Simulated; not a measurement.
# NbTe2, r2SCAN: a self-consistent calculation at fixed positions

Program: an electronic-structure code (development build), plane waves with its own PAW datasets. The cell is disordered. It was generated, and needn't be a real material.

## Input

Lengths are in Å, energies in eV and positions fractional. Keys for the starting density, mixing and convergence are left out.

```yaml
crystal:
  lattice:
    - [4.47098, 0.037066, 0.350238]
    - [-0.599258, 4.199246, -0.276306]
    - [0.160677, -0.243893, 4.627461]
  atoms:
    - { symbol: Nb, position: [0.494896, 0.42208, 0.839978] }
    - { symbol: Te, position: [0.337204, 0.847955, 0.397474] }
    - { symbol: Te, position: [0.914509, 0.264712, 0.272217] }
kpoints:
  mp_grid: { grid: [4, 4, 4], shift: [0.5, 0.0, 0.5] }
magnetization:
  spin_polarized: false
scf:
  occupations: { method: methfessel_paxton, width: 0.0306 }
  lower_state_search: "off"
hamiltonian:
  pseudopotentials: { kind: paw }
  xc: r2scan
basis:
  ecutwfc: 500
```

## Result

- Free energy: -18550.8118 eV per cell, -6183.6039 eV per atom (its zero depends on the PAW datasets)
- Energy extrapolated to zero smearing: -18550.8119 eV per cell
- Valence electrons: 45
- k-points at the start of the run: 32
- Spin: not polarised

Electrons near each atom are the smooth valence density's integral over a sphere (radii in Å: Nb 1.40, Te 1.40). The spheres may overlap, only waves up to 11 Å⁻¹ are summed, and the values aren't ionic charges.

| Atom | Electrons |
|---|---|
| Nb 1 | 10.97 |
| Te 2 | 14.14 |
| Te 3 | 14.12 |

Long-wave Fourier components of the smooth valence density, as its integral over the cell times exp(-iG·r), in electrons:

| h k l | d, Å | Re | Im |
|---|---|---|---|
| 0 0 1 | 4.580 | -6.52 | -11.7 |
| 1 0 0 | 4.421 | -5.17 | -4.42 |
| 0 1 0 | 4.186 | -2.19 | -6.31 |
| 1 0 1 | 3.347 | -0.76 | -5.68 |
| 0 1 -1 | 3.271 | -5.88 | 0.94 |
| 1 -1 0 | 3.250 | -9.33 | 4.18 |
| 1 0 -1 | 3.037 | -0.93 | 16.5 |
| 0 1 1 | 2.936 | -9.18 | -13.6 |
| 1 -1 1 | 2.869 | 20.1 | 13.4 |
| 1 1 0 | 2.865 | 13.1 | -13.2 |
| 1 -1 -1 | 2.476 | 1.48 | -14.8 |
| 1 1 -1 | 2.442 | 12.9 | 9.20 |
| 1 1 1 | 2.417 | -13.6 | 6.63 |
| 0 0 2 | 2.290 | -6.74 | 12.9 |

This state isn't known to be the ground state.
